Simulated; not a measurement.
# Pt2Ga3, PBE with spin-orbit coupling: a self-consistent calculation at fixed positions

Program: an electronic-structure code (development build), plane waves with its own PAW datasets. The cell is strained, with displaced atoms. It was generated, and needn't be a real material.

## Input

Lengths are in Å, energies in eV and positions fractional. Keys for the starting density, mixing and convergence are left out.

```yaml
crystal:
  lattice:
    - [4.349499, -0.024058, -0.051073]
    - [-2.195585, 3.684351, -0.004103]
    - [-0.062571, -0.041929, 5.189996]
  atoms:
    - { symbol: Pt, position: [0.379664, 0.65701, 0.115286] }
    - { symbol: Pt, position: [0.709077, 0.356691, 0.872184] }
    - { symbol: Ga, position: [0.007401, 0.015009, 0.991901] }
    - { symbol: Ga, position: [0.358185, 0.660206, 0.632179] }
    - { symbol: Ga, position: [0.6905, 0.316732, 0.345856] }
kpoints:
  mp_grid: { grid: [5, 5, 4], shift: [0.5, 0.5, 0.5] }
magnetization:
  noncollinear: true
  spin_orbit: true
scf:
  occupations: { method: fermi_dirac }
hamiltonian:
  pseudopotentials: { kind: paw_fr }
  xc: pbe
basis:
  ecutwfc: 420
```

## Result

- Free energy: -36466.5691 eV per cell, -7293.3138 eV per atom (its zero depends on the PAW datasets)
- Energy extrapolated to zero smearing: -36466.5493 eV per cell
- Valence electrons: 75
- k-points at the start of the run: 50
- Spin: spinor wavefunctions, with every site's spin moment under 0.01 μB

Electrons near each atom are the smooth valence density's integral over a sphere (radii in Å: Pt 1.40, Ga 1.40). The spheres may overlap, only waves up to 11 Å⁻¹ are summed, and the values aren't ionic charges.

| Atom | Electrons |
|---|---|
| Pt 1 | 17.28 |
| Pt 2 | 17.26 |
| Ga 3 | 12.50 |
| Ga 4 | 12.06 |
| Ga 5 | 12.11 |

Long-wave Fourier components of the smooth valence density, as its integral over the cell times exp(-iG·r), in electrons:

| h k l | d, Å | Re | Im |
|---|---|---|---|
| 0 0 1 | 5.188 | 19.0 | 0.46 |
| 1 -1 0 | 3.761 | -10.2 | 5.25 |
| 1 0 0 | 3.723 | -12.6 | 4.71 |
| 0 1 0 | 3.672 | -14.4 | -0.97 |
| 1 0 -1 | 3.067 | 7.40 | -1.01 |
| 1 -1 -1 | 3.063 | 6.95 | 0.26 |
| 1 -1 1 | 3.027 | 10.5 | 0.35 |
| 0 1 -1 | 3.021 | 5.47 | 0.51 |
| 1 0 1 | 2.984 | 6.64 | 3.51 |
| 0 1 1 | 2.974 | 4.87 | -1.41 |
| 0 0 2 | 2.594 | 5.40 | 0.39 |
| 2 -1 0 | 2.174 | 33.6 | -12.6 |
| 1 0 -2 | 2.158 | 31.9 | -9.30 |
| 1 -1 -2 | 2.148 | -15.0 | 7.43 |

This state isn't known to be the ground state.
